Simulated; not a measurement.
# B4Fe2H4, Hartree-Fock: a self-consistent calculation at fixed positions

Program: an electronic-structure code (development build), plane waves with its own PAW datasets. The cell is a known structure type with other elements put in, at an estimated volume. It was generated, and needn't be a real material.

## Input

Lengths are in Å, energies in eV and positions fractional. Keys for the starting density, mixing and convergence are left out.

```yaml
crystal:
  lattice:
    - [4.932675, 0.0, 0.0]
    - [0.0, 4.932675, 0.0]
    - [0.0, 0.0, 2.741146]
  atoms:
    - { symbol: B, position: [0.394, 0.894, 0.0] }
    - { symbol: B, position: [0.106, 0.394, 0.0] }
    - { symbol: B, position: [0.606, 0.106, 0.0] }
    - { symbol: B, position: [0.894, 0.606, 0.0] }
    - { symbol: Fe, position: [0.0, 0.0, 0.0] }
    - { symbol: Fe, position: [0.5, 0.5, 0.0] }
    - { symbol: H, position: [0.183, 0.683, 0.5] }
    - { symbol: H, position: [0.317, 0.183, 0.5] }
    - { symbol: H, position: [0.817, 0.317, 0.5] }
    - { symbol: H, position: [0.683, 0.817, 0.5] }
kpoints:
  mp_grid: { grid: [2, 2, 4], shift: [0, 0, 0] }
magnetization:
  spin_polarized: false
scf:
  occupations: { method: fermi_dirac }
hamiltonian:
  pseudopotentials: { kind: paw }
  xc: hf
basis:
  ecutwfc: 420
```

## Result

The hybrid ran on the mesh above. Its free energy and density were then corrected to a 4×4×7 mesh, by adding the change that a PBE run showed between the two meshes.

- Free energy: -9531.0369 eV per cell, -953.1037 eV per atom (its zero depends on the PAW datasets)
- Valence electrons: 48
- k-points at the start of the run: 9
- Spin: not polarised

Electrons near each atom are the smooth valence density's integral over a sphere (radii in Å: B 1.15, Fe 1.40, H 0.66). The spheres may overlap, only waves up to 11 Å⁻¹ are summed, and the values aren't ionic charges.

| Atom | Electrons |
|---|---|
| B 1 | 3.26 |
| B 2 | 3.26 |
| B 3 | 3.26 |
| B 4 | 3.26 |
| Fe 5 | 16.14 |
| Fe 6 | 16.14 |
| H 7 | 0.55 |
| H 8 | 0.55 |
| H 9 | 0.55 |
| H 10 | 0.55 |

Long-wave Fourier components of the smooth valence density, as its integral over the cell times exp(-iG·r), in electrons:

| h k l | d, Å | Re | Im |
|---|---|---|---|
| 1 1 0 | 3.488 | 19.9 | 0.00 |
| 1 -1 0 | 3.488 | 19.9 | 0.00 |
| 0 0 1 | 2.741 | 24.8 | 0.00 |
| 0 2 0 | 2.466 | 19.5 | 0.00 |
| 2 0 0 | 2.466 | 19.5 | 0.00 |
| 1 2 0 | 2.206 | 0.33 | 0.00 |
| 1 -2 0 | 2.206 | -0.33 | 0.00 |
| 2 1 0 | 2.206 | -0.33 | 0.00 |
| 2 -1 0 | 2.206 | 0.33 | 0.00 |
| 1 1 1 | 2.155 | 16.8 | 0.00 |
| 1 1 -1 | 2.155 | 16.8 | 0.00 |
| 1 -1 1 | 2.155 | 16.8 | 0.00 |
| 1 -1 -1 | 2.155 | 16.8 | 0.00 |
| 0 2 1 | 1.833 | 16.9 | 0.00 |

A later search on this cell and these settings reached a state 273 meV per atom lower, so the state above isn't the ground state.
